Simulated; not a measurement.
# Se4Cm2, a composed functional: a self-consistent calculation at fixed positions

Program: an electronic-structure code (development build), plane waves with its own PAW datasets. The cell is a known structure type with other elements put in, then strained and with its atoms displaced. It was generated, and needn't be a real material.

## Input

Lengths are in Å, energies in eV and positions fractional. Keys for the starting density, mixing and convergence are left out.

```yaml
crystal:
  lattice:
    - [4.211104, -0.004234, 0.003266]
    - [-0.004234, 4.220628, -0.013076]
    - [0.006664, -0.026678, 8.618286]
  atoms:
    - { symbol: Se, position: [0.003601, 0.003023, 0.996785], spin: 0.0 }
    - { symbol: Se, position: [0.536246, 0.510948, 0.015469], spin: 0.0 }
    - { symbol: Se, position: [0.520098, 0.963665, 0.635344], spin: 0.0 }
    - { symbol: Se, position: [0.989239, 0.56841, 0.397187], spin: 0.0 }
    - { symbol: Cm, position: [0.461898, 0.002752, 0.272186], spin: 7.0 }
    - { symbol: Cm, position: [0.992052, 0.498457, 0.737227], spin: 7.0 }
kpoints:
  mp_grid: { grid: [4, 4, 2], shift: [0, 0, 0] }
magnetization:
  spin_polarized: true
scf:
  occupations: { method: gaussian, width: 0.1601 }
hamiltonian:
  pseudopotentials: { kind: paw }
  xc:
    exchange: pbe
    correlation: pbe
    exx: { coeff: 0.374, omega: 0.132 }
basis:
  ecutwfc: 420
```

## Result

- Free energy: -54276.8059 eV per cell, -9046.1343 eV per atom (its zero depends on the PAW datasets)
- Energy extrapolated to zero smearing: -54276.8059 eV per cell
- Valence electrons: 100
- k-points at the start of the run: 20
- Spin: collinear
- Total spin moment of the cell: about 14.0 μB

Electrons near each atom are the smooth valence density's integral over a sphere (radii in Å: Se 1.40, Cm 1.40). The spheres may overlap, only waves up to 11 Å⁻¹ are summed, and the values aren't ionic charges. The spin moments are the program's own, from other spheres that don't overlap.

| Atom | Electrons | Spin moment, μB |
|---|---|---|
| Se 1 | 14.94 | -0.03 |
| Se 2 | 14.93 | -0.03 |
| Se 3 | 15.12 | -0.07 |
| Se 4 | 15.11 | -0.07 |
| Cm 5 | 15.17 | 6.86 |
| Cm 6 | 15.17 | 6.86 |

Long-wave Fourier components of the smooth valence density, as its integral over the cell times exp(-iG·r), in electrons:

| h k l | d, Å | Re | Im |
|---|---|---|---|
| 0 0 1 | 8.618 | 4.45 | 1.23 |
| 0 0 2 | 4.309 | 3.10 | -0.94 |
| 0 1 0 | 4.221 | 0.87 | 8.74 |
| 1 0 0 | 4.211 | 0.75 | 2.79 |
| 0 1 -1 | 3.800 | -0.58 | 0.21 |
| 1 0 1 | 3.786 | -4.50 | 8.38 |
| 1 0 -1 | 3.781 | 2.95 | -6.17 |
| 0 1 1 | 3.781 | 1.46 | -11.0 |
| 0 1 -2 | 3.025 | -1.90 | 15.2 |
| 1 0 2 | 3.014 | 6.23 | 23.6 |
| 1 0 -2 | 3.009 | 2.53 | -15.8 |
| 0 1 2 | 3.006 | -5.40 | -11.8 |
| 1 -1 0 | 2.984 | -16.9 | -5.97 |
| 1 1 0 | 2.978 | -18.5 | -3.52 |

This state isn't known to be the ground state. An open f shell has many self-consistent states, and a run often ends in a higher one.
